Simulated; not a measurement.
# Gd2, a composed functional: a self-consistent calculation at fixed positions

Program: an electronic-structure code (development build), plane waves with its own PAW datasets. The cell matches entry 9008498 of the Crystallography Open Database, at 1.049 times its volume per atom.

## Input

Lengths are in Å, energies in eV and positions fractional. Keys for the starting density, mixing and convergence are left out.

```yaml
crystal:
  lattice:
    - [3.68774653, 0.0, 0.0]
    - [-1.84387326, 3.19368604, 0.0]
    - [0.0, 0.0, 5.88982608]
  atoms:
    - { symbol: Gd, position: [0.33333, 0.66667, 0.25] }
    - { symbol: Gd, position: [0.66666, 0.33333, 0.75] }
kpoints:
  mp_grid: { grid: [6, 6, 3], shift: [0.0, 0.0, 0.0] }
magnetization:
  spin_polarized: false
scf:
  occupations: { method: fermi_dirac }
  lower_state_search: "off"
hamiltonian:
  pseudopotentials: { kind: paw }
  xc: { exchange: { rpbe: 0.27, rpw86: 0.73 }, correlation: vwn5 }
basis:
  ecutwfc: 420
```

## Result

- Free energy: -18898.4142 eV per cell, -9449.2071 eV per atom (its zero depends on the PAW datasets)
- Energy extrapolated to zero smearing: -18897.5764 eV per cell
- Valence electrons: 36
- k-points at the start of the run: 14
- Spin: not polarised

Electrons near each atom are the smooth valence density's integral over a sphere (radii in Å: Gd 1.40). The spheres may overlap, only waves up to 11 Å⁻¹ are summed, and the values aren't ionic charges.

| Atom | Electrons |
|---|---|
| Gd 1 | 15.90 |
| Gd 2 | 15.90 |

Long-wave Fourier components of the smooth valence density, as its integral over the cell times exp(-iG·r), in electrons:

| h k l | d, Å | Re | Im |
|---|---|---|---|
| 0 1 0 | 3.194 | -11.0 | 0.00 |
| 1 0 0 | 3.194 | -11.0 | 0.00 |
| 1 -1 0 | 3.194 | -11.0 | 0.00 |
| 0 0 2 | 2.945 | -20.7 | 0.00 |
| 0 1 1 | 2.808 | 17.3 | 0.00 |
| 0 1 -1 | 2.808 | -17.3 | 0.00 |
| 1 0 1 | 2.808 | -17.3 | 0.00 |
| 1 0 -1 | 2.808 | 17.3 | 0.00 |
| 1 -1 1 | 2.808 | 17.3 | 0.00 |
| 1 -1 -1 | 2.808 | -17.3 | 0.00 |
| 0 1 2 | 2.165 | 7.55 | 0.00 |
| 0 1 -2 | 2.165 | 7.55 | 0.00 |
| 1 0 2 | 2.165 | 7.55 | 0.00 |
| 1 0 -2 | 2.165 | 7.55 | 0.00 |

A later search on this cell and these settings reached a state 504 meV per atom lower, so the state above isn't the ground state.
